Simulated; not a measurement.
# Re, r2SCAN: a self-consistent calculation at fixed positions

Program: an electronic-structure code (development build), plane waves with its own PAW datasets. The cell matches entry 1534939 of the Crystallography Open Database, at 0.966 times its volume per atom.

## Input

Lengths are in Å, energies in eV and positions fractional. Keys for the starting density, mixing and convergence are left out.

```yaml
crystal:
  lattice:
    - [0.0, 1.95204715, 1.95204715]
    - [1.95204715, 0.0, 1.95204715]
    - [1.95204715, 1.95204715, 0.0]
  atoms:
    - { symbol: Re, position: [0.0, 0.0, 0.0] }
kpoints:
  mp_grid: { grid: [8, 8, 8], shift: [0.0, 0.0, 0.0] }
magnetization:
  spin_polarized: false
scf:
  occupations: { method: fermi_dirac, width: 0.0498 }
  lower_state_search: "off"
hamiltonian:
  pseudopotentials: { kind: paw }
  xc: r2scan
basis:
  ecutwfc: 500
```

## Result

- Free energy: -10880.7217 eV per cell, -10880.7217 eV per atom (its zero depends on the PAW datasets)
- Energy extrapolated to zero smearing: -10880.7176 eV per cell
- Valence electrons: 15
- k-points at the start of the run: 29
- Spin: not polarised

Electrons near each atom are the smooth valence density's integral over a sphere (radii in Å: Re 1.40). The spheres may overlap, only waves up to 11 Å⁻¹ are summed, and the values aren't ionic charges.

| Atom | Electrons |
|---|---|
| Re 1 | 13.93 |

Long-wave Fourier components of the smooth valence density, as its integral over the cell times exp(-iG·r), in electrons:

| h k l | d, Å | Re | Im |
|---|---|---|---|
| 0 1 0 | 2.254 | 5.57 | 0.00 |
| 1 0 0 | 2.254 | 5.57 | 0.00 |
| 1 1 1 | 2.254 | 5.57 | 0.00 |
| 0 0 1 | 2.254 | 5.57 | 0.00 |
| 0 1 1 | 1.952 | 4.29 | 0.00 |
| 1 0 1 | 1.952 | 4.29 | 0.00 |
| 1 1 0 | 1.952 | 4.29 | 0.00 |
| 1 1 2 | 1.380 | 1.79 | 0.00 |
| 1 -1 0 | 1.380 | 1.79 | 0.00 |
| 0 1 -1 | 1.380 | 1.79 | 0.00 |
| 1 0 -1 | 1.380 | 1.79 | 0.00 |
| 1 2 1 | 1.380 | 1.79 | 0.00 |
| 2 1 1 | 1.380 | 1.79 | 0.00 |
| 1 2 2 | 1.177 | 0.83 | 0.00 |

This state isn't known to be the ground state.
